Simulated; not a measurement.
# Rb2Ga14, PBE: a self-consistent calculation at fixed positions

Program: an electronic-structure code (development build), plane waves with its own PAW datasets. The cell is strained, with displaced atoms. It was generated, and needn't be a real material.

## Input

Lengths are in Å, energies in eV and positions fractional. Keys for the starting density, mixing and convergence are left out.

```yaml
crystal:
  lattice:
    - [6.468801, -0.031647, -0.036799]
    - [-3.261807, 5.749669, 0.039621]
    - [-3.296611, 1.962445, 9.488337]
  atoms:
    - { symbol: Rb, position: [0.216995, 0.811325, 0.566143] }
    - { symbol: Rb, position: [0.816863, 0.203834, 0.394506] }
    - { symbol: Ga, position: [0.170722, 0.814455, 0.917517] }
    - { symbol: Ga, position: [0.160075, 0.381256, 0.929777] }
    - { symbol: Ga, position: [0.610036, 0.831007, 0.94728] }
    - { symbol: Ga, position: [0.802222, 0.191841, 0.051673] }
    - { symbol: Ga, position: [0.410909, 0.179078, 0.043357] }
    - { symbol: Ga, position: [0.805274, 0.575163, 0.04106] }
    - { symbol: Ga, position: [0.473387, 0.55876, 0.356422] }
    - { symbol: Ga, position: [0.549318, 0.484821, 0.627783] }
    - { symbol: Ga, position: [0.162757, 0.802398, 0.207323] }
    - { symbol: Ga, position: [0.236587, 0.201536, 0.226091] }
    - { symbol: Ga, position: [0.759817, 0.745049, 0.214754] }
    - { symbol: Ga, position: [0.823245, 0.241735, 0.753081] }
    - { symbol: Ga, position: [0.196151, 0.21806, 0.745201] }
    - { symbol: Ga, position: [0.786084, 0.77041, 0.773883] }
kpoints:
  mp_grid: { grid: [4, 3, 2], shift: [0.0, 0.5, 0.5] }
magnetization:
  spin_polarized: false
scf:
  occupations: { method: fermi_dirac }
  lower_state_search: "off"
hamiltonian:
  pseudopotentials: { kind: paw }
  xc: pbe
basis:
  ecutwfc: 420
```

## Result

- Free energy: -59496.5520 eV per cell, -3718.5345 eV per atom (its zero depends on the PAW datasets)
- Energy extrapolated to zero smearing: -59496.5010 eV per cell
- Valence electrons: 200
- k-points at the start of the run: 12
- Spin: not polarised

Electrons near each atom are the smooth valence density's integral over a sphere (radii in Å: Rb 1.40, Ga 1.40). The spheres may overlap, only waves up to 11 Å⁻¹ are summed, and the values aren't ionic charges.

| Atom | Electrons |
|---|---|
| Rb 1 | 7.47 |
| Rb 2 | 7.49 |
| Ga 3 | 12.19 |
| Ga 4 | 12.26 |
| Ga 5 | 12.26 |
| Ga 6 | 12.19 |
| Ga 7 | 12.35 |
| Ga 8 | 12.43 |
| Ga 9 | 12.06 |
| Ga 10 | 12.12 |
| Ga 11 | 12.18 |
| Ga 12 | 12.05 |
| Ga 13 | 12.24 |
| Ga 14 | 12.11 |
| Ga 15 | 12.13 |
| Ga 16 | 12.20 |

Long-wave Fourier components of the smooth valence density, as the integral over the cell of the density times exp(-iG·r), in electrons:

| h k l | d, Å | Re | Im |
|---|---|---|---|
| 0 0 1 | 9.462 | 49.0 | 3.23 |
| 0 1 0 | 5.612 | -6.05 | -0.17 |
| 1 -1 -1 | 5.562 | 4.71 | -3.94 |
| 1 0 0 | 5.498 | 1.63 | 5.07 |
| 0 1 1 | 5.330 | 22.4 | -2.15 |
| 1 -1 0 | 5.231 | 28.4 | -6.11 |
| 1 0 -1 | 5.229 | 19.5 | -2.20 |
| 0 0 2 | 4.731 | -10.8 | -2.50 |
| 1 -1 -2 | 4.453 | -2.13 | 2.88 |
| 0 1 -1 | 4.444 | 2.59 | 1.45 |
| 1 0 1 | 4.388 | 6.34 | 10.7 |
| 0 1 2 | 4.049 | -14.3 | -1.01 |
| 1 0 -2 | 4.003 | -21.7 | 0.34 |
| 1 -1 1 | 3.981 | -21.6 | -6.51 |

This state isn't known to be the ground state.
